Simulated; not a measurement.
# Zn2CuAs2O8Pb2Au4, PBE: a self-consistent calculation at fixed positions

Program: an electronic-structure code (development build), plane waves with its own PAW datasets. The cell is a stack of two films. It was generated, and needn't be a real material.

## Input

Lengths are in Å, energies in eV and positions fractional. Keys for the starting density, mixing and convergence are left out.

```yaml
crystal:
  lattice:
    - [5.521452, 0.044459, -0.009097]
    - [-2.689241, -5.745034, 0.070464]
    - [-0.017202, -0.122197, 9.99708]
  atoms:
    - { symbol: Zn, position: [0.835469, 0.754973, 0.106682] }
    - { symbol: Zn, position: [0.145915, 0.345093, 0.386247] }
    - { symbol: Cu, position: [0.506931, 0.069337, 0.248722] }
    - { symbol: As, position: [0.992837, 0.816921, 0.428749] }
    - { symbol: As, position: [0.998716, 0.289204, 0.060479] }
    - { symbol: O, position: [0.266793, 0.932348, 0.084769] }
    - { symbol: O, position: [0.749057, 0.210876, 0.411057] }
    - { symbol: O, position: [0.174981, 0.665665, 0.453661] }
    - { symbol: O, position: [0.823641, 0.458193, 0.050605] }
    - { symbol: O, position: [0.750391, 0.708807, 0.329245] }
    - { symbol: O, position: [0.269619, 0.410444, 0.183352] }
    - { symbol: O, position: [0.205011, 0.058296, 0.365707] }
    - { symbol: O, position: [0.825108, 0.083115, 0.140603] }
    - { symbol: Pb, position: [0.257601, 0.381917, 0.624639] }
    - { symbol: Pb, position: [0.588927, 0.043836, 0.720947] }
    - { symbol: Au, position: [0.101523, 0.041851, 0.876878] }
    - { symbol: Au, position: [0.611973, 0.563378, 0.8763] }
    - { symbol: Au, position: [0.11018, 0.549404, 0.86985] }
    - { symbol: Au, position: [0.924224, 0.703943, 0.680627] }
kpoints:
  mp_grid: { grid: [4, 3, 2], shift: [0.0, 0.0, 0.5] }
magnetization:
  spin_polarized: false
scf:
  occupations: { method: fermi_dirac }
  lower_state_search: "off"
hamiltonian:
  pseudopotentials: { kind: paw }
  xc: pbe
basis:
  ecutwfc: 420
```

## Result

- Free energy: -103908.8018 eV per cell, -5468.8843 eV per atom (its zero depends on the PAW datasets)
- Energy extrapolated to zero smearing: -103908.6586 eV per cell
- Valence electrons: 225
- k-points at the start of the run: 12
- Spin: not polarised

Electrons near each atom are the smooth valence density's integral over a sphere (radii in Å: Zn 1.40, Cu 1.40, As 1.40, O 0.95, Pb 1.40, Au 1.40). The spheres may overlap, only waves up to 11 Å⁻¹ are summed, and the values aren't ionic charges.

| Atom | Electrons |
|---|---|
| Zn 1 | 11.27 |
| Zn 2 | 11.59 |
| Cu 3 | 18.43 |
| As 4 | 17.07 |
| As 5 | 16.85 |
| O 6 | 5.44 |
| O 7 | 5.46 |
| O 8 | 5.76 |
| O 9 | 5.78 |
| O 10 | 5.85 |
| O 11 | 5.59 |
| O 12 | 5.92 |
| O 13 | 6.13 |
| Pb 14 | 11.96 |
| Pb 15 | 11.82 |
| Au 16 | 17.76 |
| Au 17 | 17.92 |
| Au 18 | 18.03 |
| Au 19 | 18.00 |

Long-wave Fourier components of the smooth valence density, as its integral over the cell times exp(-iG·r), in electrons:

| h k l | d, Å | Re | Im |
|---|---|---|---|
| 0 0 1 | 9.995 | 19.2 | 3.18 |
| 0 1 0 | 5.722 | -2.72 | 3.80 |
| 0 1 1 | 5.017 | -26.5 | -32.4 |
| 0 0 2 | 4.997 | -11.2 | 22.2 |
| 1 0 0 | 4.982 | 44.1 | -5.31 |
| 1 -1 0 | 4.964 | 8.94 | -13.5 |
| 0 1 -1 | 4.916 | 11.3 | 18.8 |
| 1 0 1 | 4.471 | 7.05 | 19.4 |
| 1 -1 -1 | 4.470 | -2.43 | -5.01 |
| 1 0 -1 | 4.446 | 0.83 | 2.11 |
| 1 -1 1 | 4.422 | 9.08 | 17.7 |
| 0 1 2 | 3.809 | -25.2 | -4.32 |
| 0 1 -2 | 3.720 | -14.2 | 6.07 |
| 1 -1 -2 | 3.546 | 1.90 | -3.88 |

This state isn't known to be the ground state.
